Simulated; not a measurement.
# Cr2PrAl2, PBE: a self-consistent calculation at fixed positions

Program: an electronic-structure code (development build), plane waves with its own PAW datasets. The cell is a known structure type with other elements put in, at an estimated volume. It was generated, and needn't be a real material.

## Input

Lengths are in Å, energies in eV and positions fractional. Keys for the starting density, mixing and convergence are left out.

```yaml
crystal:
  lattice:
    - [0.0, 4.13003343, 0.0]
    - [4.13003343, 0.0, 0.0]
    - [2.06501721, 2.06501721, -5.37265988]
  atoms:
    - { symbol: Cr, position: [0.3798, 0.3798, 0.2404], spin: 3.0 }
    - { symbol: Cr, position: [0.6202, 0.6202, 0.7596], spin: 3.0 }
    - { symbol: Pr, position: [0.0, 0.0, 0.0], spin: 2.0 }
    - { symbol: Al, position: [0.75, 0.25, 0.5] }
    - { symbol: Al, position: [0.25, 0.75, 0.5] }
kpoints:
  mp_grid: { grid: [5, 5, 4], shift: [0.0, 0.0, 0.5] }
magnetization:
  spin_polarized: true
scf:
  occupations: { method: fermi_dirac }
hamiltonian:
  pseudopotentials: { kind: paw }
  xc: pbe
basis:
  ecutwfc: 420
```

## Result

- Free energy: -14764.0519 eV per cell, -2952.8104 eV per atom (its zero depends on the PAW datasets)
- Energy extrapolated to zero smearing: -14763.9058 eV per cell
- Valence electrons: 47
- k-points at the start of the run: 30
- Spin: collinear
- Total spin moment of the cell: about 2.7 μB

Electrons near each atom are the smooth valence density's integral over a sphere (radii in Å: Cr 1.40, Pr 1.40, Al 1.40). The spheres may overlap, only waves up to 11 Å⁻¹ are summed, and the values aren't ionic charges. The spin moments are the program's own, from other spheres that don't overlap.

| Atom | Electrons | Spin moment, μB |
|---|---|---|
| Cr 1 | 13.45 | 2.37 |
| Cr 2 | 13.45 | 2.37 |
| Pr 3 | 10.45 | -2.14 |
| Al 4 | 2.41 | -0.01 |
| Al 5 | 2.41 | -0.01 |

Long-wave Fourier components of the smooth valence density, as its integral over the cell times exp(-iG·r), in electrons:

| h k l | d, Å | Re | Im |
|---|---|---|---|
| 0 0 1 | 5.373 | 7.45 | 0.00 |
| 0 1 0 | 3.855 | -8.22 | 0.00 |
| 0 1 1 | 3.855 | -8.22 | 0.00 |
| 1 0 0 | 3.855 | -8.22 | 0.00 |
| 1 0 1 | 3.855 | -8.22 | 0.00 |
| 1 1 1 | 2.920 | 22.8 | 0.00 |
| 1 -1 0 | 2.920 | 22.8 | 0.00 |
| 0 1 2 | 2.706 | 16.0 | 0.00 |
| 1 0 2 | 2.706 | 16.0 | 0.00 |
| 0 1 -1 | 2.706 | 16.0 | 0.00 |
| 1 0 -1 | 2.706 | 16.0 | 0.00 |
| 0 0 2 | 2.686 | -11.9 | 0.00 |
| 1 1 2 | 2.566 | 5.67 | 0.00 |
| 1 -1 1 | 2.566 | 5.67 | 0.00 |

This state isn't known to be the ground state. An open f shell has many self-consistent states, and a run often ends in a higher one.
